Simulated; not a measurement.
# As6B2, a composed functional: a self-consistent calculation at fixed positions

Program: an electronic-structure code (development build), plane waves with its own PAW datasets. The cell is a known structure type with other elements put in, at an estimated volume. It was generated, and needn't be a real material.

## Input

Lengths are in Å, energies in eV and positions fractional. Keys for the starting density, mixing and convergence are left out.

```yaml
crystal:
  lattice:
    - [2.856949, 4.948377, 0.0]
    - [-2.856949, 4.948377, 0.0]
    - [0.0, 0.0, 6.155598]
  atoms:
    - { symbol: As, position: [0.0455, 0.3308, 0.25] }
    - { symbol: As, position: [0.6692, 0.3763, 0.75] }
    - { symbol: As, position: [0.6237, 0.0455, 0.25] }
    - { symbol: As, position: [0.9545, 0.6692, 0.75] }
    - { symbol: As, position: [0.3308, 0.6237, 0.25] }
    - { symbol: As, position: [0.3763, 0.9545, 0.75] }
    - { symbol: B, position: [0.3333, 0.3334, 0.25] }
    - { symbol: B, position: [0.6666, 0.6667, 0.75] }
kpoints:
  mp_grid: { grid: [4, 4, 3], shift: [0.0, 0.0, 0.0] }
magnetization:
  spin_polarized: false
scf:
  occupations: { method: fermi_dirac, width: 0.0723 }
  lower_state_search: "off"
hamiltonian:
  pseudopotentials: { kind: paw }
  xc: { exchange: r2scan, correlation: pbe }
basis:
  ecutwfc: 500
```

## Result

- Free energy: -29481.0013 eV per cell, -3685.1252 eV per atom (its zero depends on the PAW datasets)
- Energy extrapolated to zero smearing: -29480.9366 eV per cell
- Valence electrons: 96
- k-points at the start of the run: 20
- Spin: not polarised

Electrons near each atom are the smooth valence density's integral over a sphere (radii in Å: As 1.40, B 1.15). The spheres may overlap, only waves up to 11 Å⁻¹ are summed, and the values aren't ionic charges.

| Atom | Electrons |
|---|---|
| As 1 | 14.25 |
| As 2 | 14.25 |
| As 3 | 14.25 |
| As 4 | 14.25 |
| As 5 | 14.25 |
| As 6 | 14.25 |
| B 7 | 4.80 |
| B 8 | 4.80 |

Long-wave Fourier components of the smooth valence density, as its integral over the cell times exp(-iG·r), in electrons:

| h k l | d, Å | Re | Im |
|---|---|---|---|
| 0 1 0 | 4.948 | -8.37 | 0.00 |
| 1 0 0 | 4.948 | -8.37 | 0.00 |
| 1 1 0 | 4.948 | -8.37 | 0.00 |
| 0 1 1 | 3.857 | -13.9 | 0.00 |
| 0 1 -1 | 3.857 | 13.9 | 0.00 |
| 1 0 1 | 3.857 | -13.9 | 0.00 |
| 1 0 -1 | 3.857 | 13.9 | 0.00 |
| 1 1 1 | 3.857 | 13.9 | 0.00 |
| 1 1 -1 | 3.857 | -13.9 | 0.00 |
| 0 0 2 | 3.078 | -63.9 | 0.00 |
| 1 -1 0 | 2.857 | -23.5 | 0.00 |
| 1 2 0 | 2.857 | -23.5 | 0.00 |
| 2 1 0 | 2.857 | -23.5 | 0.00 |
| 0 1 2 | 2.614 | 5.63 | 0.00 |

This state isn't known to be the ground state.
